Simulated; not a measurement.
# Cu2F4Rb2, r2SCAN: a self-consistent calculation at fixed positions

Program: an electronic-structure code (development build), plane waves with its own PAW datasets. The cell is a known structure type with other elements put in, at an estimated volume. It was generated, and needn't be a real material.

## Input

Lengths are in Å, energies in eV and positions fractional. Keys for the starting density, mixing and convergence are left out.

```yaml
crystal:
  lattice:
    - [4.85971595, 0.0, 0.0]
    - [2.42985798, -6.11022855, 0.0]
    - [0.0, 0.0, -5.52055635]
  atoms:
    - { symbol: Cu, position: [0.0, 0.0, 0.75], spin: 1.0 }
    - { symbol: Cu, position: [0.0, 0.0, 0.25], spin: 1.0 }
    - { symbol: F, position: [0.104, 0.792, 0.0] }
    - { symbol: F, position: [0.896, 0.208, 0.5] }
    - { symbol: F, position: [0.896, 0.208, 0.0] }
    - { symbol: F, position: [0.104, 0.792, 0.5] }
    - { symbol: Rb, position: [0.308, 0.384, 0.75] }
    - { symbol: Rb, position: [0.692, 0.616, 0.25] }
kpoints:
  mp_grid: { grid: [4, 3, 3], shift: [0.0, 0.0, 0.5] }
magnetization:
  spin_polarized: true
scf:
  occupations: { method: fermi_dirac }
hamiltonian:
  pseudopotentials: { kind: paw }
  xc: r2scan
basis:
  ecutwfc: 500
```

## Result

- Free energy: -23059.4714 eV per cell, -2882.4339 eV per atom (its zero depends on the PAW datasets)
- Energy extrapolated to zero smearing: -23059.4304 eV per cell
- Valence electrons: 84
- k-points at the start of the run: 14
- Spin: collinear
- Total spin moment of the cell: about 0.1 μB

Electrons near each atom are the smooth valence density's integral over a sphere (radii in Å: Cu 1.40, F 0.96, Rb 1.40). The spheres may overlap, only waves up to 11 Å⁻¹ are summed, and the values aren't ionic charges. The spin moments are the program's own, from other spheres that don't overlap.

| Atom | Electrons | Spin moment, μB |
|---|---|---|
| Cu 1 | 19.50 | 0.06 |
| Cu 2 | 19.50 | 0.06 |
| F 3 | 6.79 | 0.01 |
| F 4 | 6.79 | 0.01 |
| F 5 | 6.79 | 0.01 |
| F 6 | 6.79 | 0.01 |
| Rb 7 | 7.47 | 0.00 |
| Rb 8 | 7.47 | 0.00 |

Long-wave Fourier components of the smooth valence density, as its integral over the cell times exp(-iG·r), in electrons:

| h k l | d, Å | Re | Im |
|---|---|---|---|
| 0 1 0 | 6.110 | 31.6 | 0.00 |
| 1 0 0 | 4.516 | 49.3 | 0.00 |
| 1 1 0 | 4.516 | 49.3 | 0.00 |
| 0 1 1 | 4.096 | 7.61 | 0.00 |
| 0 1 -1 | 4.096 | -7.61 | 0.00 |
| 1 0 1 | 3.495 | 9.31 | 0.00 |
| 1 0 -1 | 3.495 | -9.31 | 0.00 |
| 1 1 1 | 3.495 | -9.31 | 0.00 |
| 1 1 -1 | 3.495 | 9.31 | 0.00 |
| 1 2 0 | 3.122 | 28.7 | 0.00 |
| 1 -1 0 | 3.122 | 28.7 | 0.00 |
| 0 2 0 | 3.055 | 11.0 | 0.00 |
| 0 0 2 | 2.760 | -14.6 | 0.00 |
| 1 2 1 | 2.717 | 3.39 | 0.00 |

This state isn't known to be the ground state.
